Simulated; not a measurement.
# AlAs, PBE with spin-orbit coupling: a self-consistent calculation at fixed positions

Program: an electronic-structure code (development build), plane waves with its own PAW datasets. The cell is a known structure type with other elements put in, at an estimated volume. It was generated, and needn't be a real material.

## Input

Lengths are in Å, energies in eV and positions fractional. Keys for the starting density, mixing and convergence are left out.

```yaml
crystal:
  lattice:
    - [0.0, 2.780015, 2.780015]
    - [2.780015, 0.0, 2.780015]
    - [2.780015, 2.780015, 0.0]
  atoms:
    - { symbol: Al, position: [0.0, 0.0, 0.0] }
    - { symbol: As, position: [0.25, 0.25, 0.25] }
kpoints:
  mp_grid: { grid: [6, 6, 6], shift: [0.0, 0.0, 0.0] }
magnetization:
  noncollinear: true
  spin_orbit: true
scf:
  occupations: { method: fermi_dirac }
hamiltonian:
  pseudopotentials: { kind: paw_fr }
  xc: pbe
basis:
  ecutwfc: 420
```

## Result

- Free energy: -5394.6475 eV per cell, -2697.3238 eV per atom (its zero depends on the PAW datasets)
- Energy extrapolated to zero smearing: -5394.6475 eV per cell
- Valence electrons: 18
- k-points at the start of the run: 16
- Spin: spinor wavefunctions, with every site's spin moment under 0.01 μB

Electrons near each atom are the smooth valence density's integral over a sphere (radii in Å: Al 1.40, As 1.40). The spheres may overlap, only waves up to 11 Å⁻¹ are summed, and the values aren't ionic charges.

| Atom | Electrons |
|---|---|
| Al 1 | 2.33 |
| As 2 | 14.42 |

Long-wave Fourier components of the smooth valence density, as its integral over the cell times exp(-iG·r), in electrons:

| h k l | d, Å | Re | Im |
|---|---|---|---|
| 0 0 1 | 3.210 | 0.64 | -10.6 |
| 0 1 0 | 3.210 | 0.64 | -10.6 |
| 1 0 0 | 3.210 | 0.64 | -10.6 |
| 1 1 1 | 3.210 | 0.64 | 10.6 |
| 0 1 1 | 2.780 | -9.25 | 0.00 |
| 1 0 1 | 2.780 | -9.25 | 0.00 |
| 1 1 0 | 2.780 | -9.25 | 0.00 |
| 0 1 -1 | 1.966 | 6.87 | 0.00 |
| 1 0 -1 | 1.966 | 6.87 | 0.00 |
| 1 1 2 | 1.966 | 6.87 | 0.00 |
| 1 2 1 | 1.966 | 6.87 | 0.00 |
| 1 -1 0 | 1.966 | 6.87 | 0.00 |
| 2 1 1 | 1.966 | 6.87 | 0.00 |
| 0 1 2 | 1.676 | -0.20 | 5.77 |

This state isn't known to be the ground state.
